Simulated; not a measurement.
# Cd4B6Cl2, PBE with spin-orbit coupling: a self-consistent calculation at fixed positions

Program: an electronic-structure code (development build), plane waves with its own PAW datasets. The cell is a known structure type with other elements put in, at an estimated volume. It was generated, and needn't be a real material.

## Input

Lengths are in Å, energies in eV and positions fractional. Keys for the starting density, mixing and convergence are left out.

```yaml
crystal:
  lattice:
    - [3.591399, 4.077707, 0.0]
    - [3.591399, -4.077707, 0.0]
    - [1.356652, 0.0, -6.78939]
  atoms:
    - { symbol: Cd, position: [0.153, 0.847, 0.0] }
    - { symbol: Cd, position: [0.847, 0.153, 0.5] }
    - { symbol: Cd, position: [0.644, 0.36, 0.914] }
    - { symbol: Cd, position: [0.36, 0.644, 0.414] }
    - { symbol: B, position: [0.168, 0.074, 0.683] }
    - { symbol: B, position: [0.074, 0.168, 0.183] }
    - { symbol: B, position: [0.032, 0.452, 0.961] }
    - { symbol: B, position: [0.452, 0.032, 0.461] }
    - { symbol: B, position: [0.417, 0.323, 0.243] }
    - { symbol: B, position: [0.323, 0.417, 0.743] }
    - { symbol: Cl, position: [0.623, 0.883, 0.96] }
    - { symbol: Cl, position: [0.883, 0.623, 0.46] }
kpoints:
  mp_grid: { grid: [4, 4, 3], shift: [0.0, 0.0, 0.5] }
magnetization:
  noncollinear: true
  spin_orbit: true
scf:
  occupations: { method: fermi_dirac, width: 0.1371 }
hamiltonian:
  pseudopotentials: { kind: paw_fr }
  xc: pbe
basis:
  ecutwfc: 420
```

## Result

- Free energy: -36109.8904 eV per cell, -3009.1575 eV per atom (its zero depends on the PAW datasets)
- Energy extrapolated to zero smearing: -36109.7166 eV per cell
- Valence electrons: 112
- k-points at the start of the run: 17
- Spin: spinor wavefunctions, with every site's spin moment under 0.01 μB

Electrons near each atom are the smooth valence density's integral over a sphere (radii in Å: Cd 1.40, B 1.15, Cl 1.28). The spheres may overlap, only waves up to 11 Å⁻¹ are summed, and the values aren't ionic charges.

| Atom | Electrons |
|---|---|
| Cd 1 | 18.88 |
| Cd 2 | 18.88 |
| Cd 3 | 18.90 |
| Cd 4 | 18.90 |
| B 5 | 2.39 |
| B 6 | 2.39 |
| B 7 | 2.51 |
| B 8 | 2.51 |
| B 9 | 2.41 |
| B 10 | 2.41 |
| Cl 11 | 6.26 |
| Cl 12 | 6.26 |

Long-wave Fourier components of the smooth valence density, as its integral over the cell times exp(-iG·r), in electrons:

| h k l | d, Å | Re | Im |
|---|---|---|---|
| 0 1 0 | 5.331 | -1.54 | 0.63 |
| 1 0 0 | 5.331 | -1.54 | 0.63 |
| 0 1 1 | 4.532 | 14.4 | 4.87 |
| 1 0 1 | 4.532 | -14.4 | -4.87 |
| 1 -1 0 | 4.078 | -15.2 | 0.00 |
| 0 1 -1 | 3.920 | -8.42 | 3.50 |
| 1 0 -1 | 3.920 | 8.42 | -3.50 |
| 1 1 0 | 3.522 | 47.2 | -0.75 |
| 1 -1 1 | 3.496 | 12.1 | -41.9 |
| 1 -1 -1 | 3.496 | -12.1 | -41.9 |
| 0 0 2 | 3.395 | 47.3 | 28.4 |
| 0 1 2 | 3.078 | 4.46 | -9.39 |
| 1 0 2 | 3.078 | 4.46 | -9.39 |
| 1 1 2 | 2.725 | 28.9 | 17.2 |

This state isn't known to be the ground state.
